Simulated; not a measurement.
# Cu2Ce2P2, PBE: a self-consistent calculation at fixed positions

Program: an electronic-structure code (development build), plane waves with its own PAW datasets. The cell is a known structure type with other elements put in, then strained and with its atoms displaced. It was generated, and needn't be a real material.

## Input

Lengths are in Å, energies in eV and positions fractional. Keys for the starting density, mixing and convergence are left out.

```yaml
crystal:
  lattice:
    - [2.123908, 3.81766, 0.001773]
    - [-2.293522, 3.915587, -0.051224]
    - [0.09095, -0.048997, 7.689287]
  atoms:
    - { symbol: Cu, position: [0.289968, 0.342291, 0.202985] }
    - { symbol: Cu, position: [0.687585, 0.71965, 0.742962] }
    - { symbol: Ce, position: [0.980792, 0.020526, 0.005535] }
    - { symbol: Ce, position: [0.013218, 0.011778, 0.495514] }
    - { symbol: P, position: [0.319948, 0.358445, 0.737706] }
    - { symbol: P, position: [0.710107, 0.666814, 0.254657] }
kpoints:
  mp_grid: { grid: [5, 5, 3], shift: [0.5, 0.5, 0.0] }
magnetization:
  spin_polarized: false
scf:
  occupations: { method: fermi_dirac }
  lower_state_search: "off"
hamiltonian:
  pseudopotentials: { kind: paw }
  xc: pbe
basis:
  ecutwfc: 420
```

## Result

- Free energy: -27916.9738 eV per cell, -4652.8290 eV per atom (its zero depends on the PAW datasets)
- Energy extrapolated to zero smearing: -27916.7069 eV per cell
- Valence electrons: 72
- k-points at the start of the run: 38
- Spin: not polarised

Electrons near each atom are the smooth valence density's integral over a sphere (radii in Å: Cu 1.40, Ce 1.40, P 1.39). The spheres may overlap, only waves up to 11 Å⁻¹ are summed, and the values aren't ionic charges.

| Atom | Electrons |
|---|---|
| Cu 1 | 18.59 |
| Cu 2 | 18.48 |
| Ce 3 | 9.28 |
| Ce 4 | 9.25 |
| P 5 | 4.41 |
| P 6 | 4.50 |

Long-wave Fourier components of the smooth valence density, as its integral over the cell times exp(-iG·r), in electrons:

| h k l | d, Å | Re | Im |
|---|---|---|---|
| 0 0 1 | 7.687 | 4.04 | 0.10 |
| 0 1 0 | 3.907 | -1.99 | 1.26 |
| 1 1 0 | 3.864 | -14.5 | 2.53 |
| 0 0 2 | 3.844 | -21.7 | -10.7 |
| 1 0 0 | 3.762 | 0.70 | -0.29 |
| 0 1 -1 | 3.521 | 21.5 | -9.25 |
| 1 1 -1 | 3.469 | -17.8 | 7.05 |
| 0 1 1 | 3.446 | -25.9 | -0.17 |
| 1 1 1 | 3.436 | 13.3 | 1.82 |
| 1 0 1 | 3.398 | -24.8 | -6.73 |
| 1 0 -1 | 3.360 | 23.2 | -0.80 |
| 0 1 -2 | 2.777 | 24.1 | -9.50 |
| 1 1 -2 | 2.741 | 23.2 | -8.03 |
| 1 1 2 | 2.709 | 33.5 | 4.45 |

This state isn't known to be the ground state.
